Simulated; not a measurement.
# AsF6Cs2, RPBE: a self-consistent calculation at fixed positions

Program: an electronic-structure code (development build), plane waves with its own PAW datasets. The cell is a known structure type with other elements put in, at an estimated volume. It was generated, and needn't be a real material.

## Input

Lengths are in Å, energies in eV and positions fractional. Keys for the starting density, mixing and convergence are left out.

```yaml
crystal:
  lattice:
    - [6.285933, 0.0, 0.0]
    - [-3.142966, 5.44378, 0.0]
    - [0.0, 0.0, 4.945108]
  atoms:
    - { symbol: As, position: [0.0, 0.0, 0.0] }
    - { symbol: F, position: [0.3027, 0.15135, 0.2165] }
    - { symbol: F, position: [0.84865, 0.15135, 0.2165] }
    - { symbol: F, position: [0.84865, 0.6973, 0.2165] }
    - { symbol: F, position: [0.15135, 0.3027, 0.7835] }
    - { symbol: F, position: [0.15135, 0.84865, 0.7835] }
    - { symbol: F, position: [0.6973, 0.84865, 0.7835] }
    - { symbol: Cs, position: [0.3333, 0.6667, 0.30027] }
    - { symbol: Cs, position: [0.6667, 0.3333, 0.69973] }
kpoints:
  mp_grid: { grid: [4, 4, 4], shift: [0.0, 0.0, 0.5] }
magnetization:
  spin_polarized: false
scf:
  occupations: { method: methfessel_paxton, width: 0.0271 }
  lower_state_search: "off"
hamiltonian:
  pseudopotentials: { kind: paw }
  xc: rpbe
basis:
  ecutwfc: 420
```

## Result

- Free energy: -21090.2376 eV per cell, -2343.3597 eV per atom (its zero depends on the PAW datasets)
- Energy extrapolated to zero smearing: -21090.2375 eV per cell
- Valence electrons: 75
- k-points at the start of the run: 20
- Spin: not polarised

Electrons near each atom are the smooth valence density's integral over a sphere (radii in Å: As 1.40, F 0.96, Cs 1.40). The spheres may overlap, only waves up to 11 Å⁻¹ are summed, and the values aren't ionic charges.

| Atom | Electrons |
|---|---|
| As 1 | 14.48 |
| F 2 | 6.68 |
| F 3 | 6.68 |
| F 4 | 6.68 |
| F 5 | 6.68 |
| F 6 | 6.68 |
| F 7 | 6.68 |
| Cs 8 | 6.72 |
| Cs 9 | 6.72 |

Long-wave Fourier components of the smooth valence density, as its integral over the cell times exp(-iG·r), in electrons:

| h k l | d, Å | Re | Im |
|---|---|---|---|
| 1 0 0 | 5.444 | 17.5 | 0.00 |
| 0 1 0 | 5.444 | 17.5 | 0.00 |
| 1 -1 0 | 5.444 | 17.5 | 0.00 |
| 0 0 1 | 4.945 | 16.8 | 0.00 |
| 0 1 1 | 3.660 | 13.2 | 0.00 |
| 0 1 -1 | 3.660 | 15.3 | 0.00 |
| 1 0 1 | 3.660 | 15.3 | 0.00 |
| 1 0 -1 | 3.660 | 13.2 | 0.00 |
| 1 -1 1 | 3.660 | 13.2 | 0.00 |
| 1 -1 -1 | 3.660 | 15.3 | 0.00 |
| 1 1 0 | 3.143 | 6.27 | 0.00 |
| 2 -1 0 | 3.143 | 6.27 | 0.00 |
| 1 -2 0 | 3.143 | 6.27 | 0.00 |
| 2 0 0 | 2.722 | -8.18 | 0.00 |

This state isn't known to be the ground state.
